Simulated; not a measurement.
# Pt, PBE: a self-consistent calculation at fixed positions

Program: an electronic-structure code (development build), plane waves with its own PAW datasets. The system is an isolated atom, molecule or cluster in a periodic box.

## Input

Lengths are in Å, energies in eV and positions fractional. Keys for the starting density, mixing and convergence are left out.

```yaml
crystal:
  lattice:
    - [6.263406, 0.0, 0.0]
    - [0.0, 8.080184, 0.0]
    - [0.0, 0.0, 5.526308]
  atoms:
    - { symbol: Pt, position: [0.63376, 0.53421, 0.114453] }
kpoints:
  mp_grid: { grid: [1, 1, 1], shift: [0.0, 0.0, 0.0] }
magnetization:
  spin_polarized: false
scf:
  occupations: { method: fermi_dirac }
  lower_state_search: "off"
hamiltonian:
  pseudopotentials: { kind: paw }
  xc: pbe
basis:
  ecutwfc: 420
```

## Result

- Free energy: -12517.6004 eV per cell, -12517.6004 eV per atom (its zero depends on the PAW datasets)
- Energy extrapolated to zero smearing: -12517.3829 eV per cell
- Valence electrons: 18
- k-points at the start of the run: 1
- Spin: not polarised

Electrons near each atom are the smooth valence density's integral over a sphere (radii in Å: Pt 1.40). The spheres may overlap, only waves up to 11 Å⁻¹ are summed, and the values aren't ionic charges.

| Atom | Electrons |
|---|---|
| Pt 1 | 16.44 |

Long-wave Fourier components of the smooth valence density, as its integral over the cell times exp(-iG·r), in electrons:

| h k l | d, Å | Re | Im |
|---|---|---|---|
| 0 1 0 | 8.080 | -16.3 | 3.55 |
| 1 0 0 | 6.263 | -10.5 | 11.8 |
| 0 0 1 | 5.526 | 11.5 | -10.0 |
| 1 1 0 | 4.950 | 7.26 | -12.8 |
| 1 -1 0 | 4.950 | 11.9 | -8.62 |
| 0 1 1 | 4.561 | -8.45 | 11.4 |
| 0 1 -1 | 4.561 | -12.4 | -6.87 |
| 1 0 1 | 4.144 | -0.15 | 13.6 |
| 1 0 -1 | 4.144 | -13.5 | 1.64 |
| 0 2 0 | 4.040 | 12.2 | -5.61 |
| 1 1 1 | 3.687 | -2.57 | -12.4 |
| 1 1 -1 | 3.687 | 12.0 | -4.19 |
| 1 -1 1 | 3.687 | 2.85 | -12.4 |
| 1 -1 -1 | 3.687 | 12.7 | 1.19 |

This state isn't known to be the ground state.
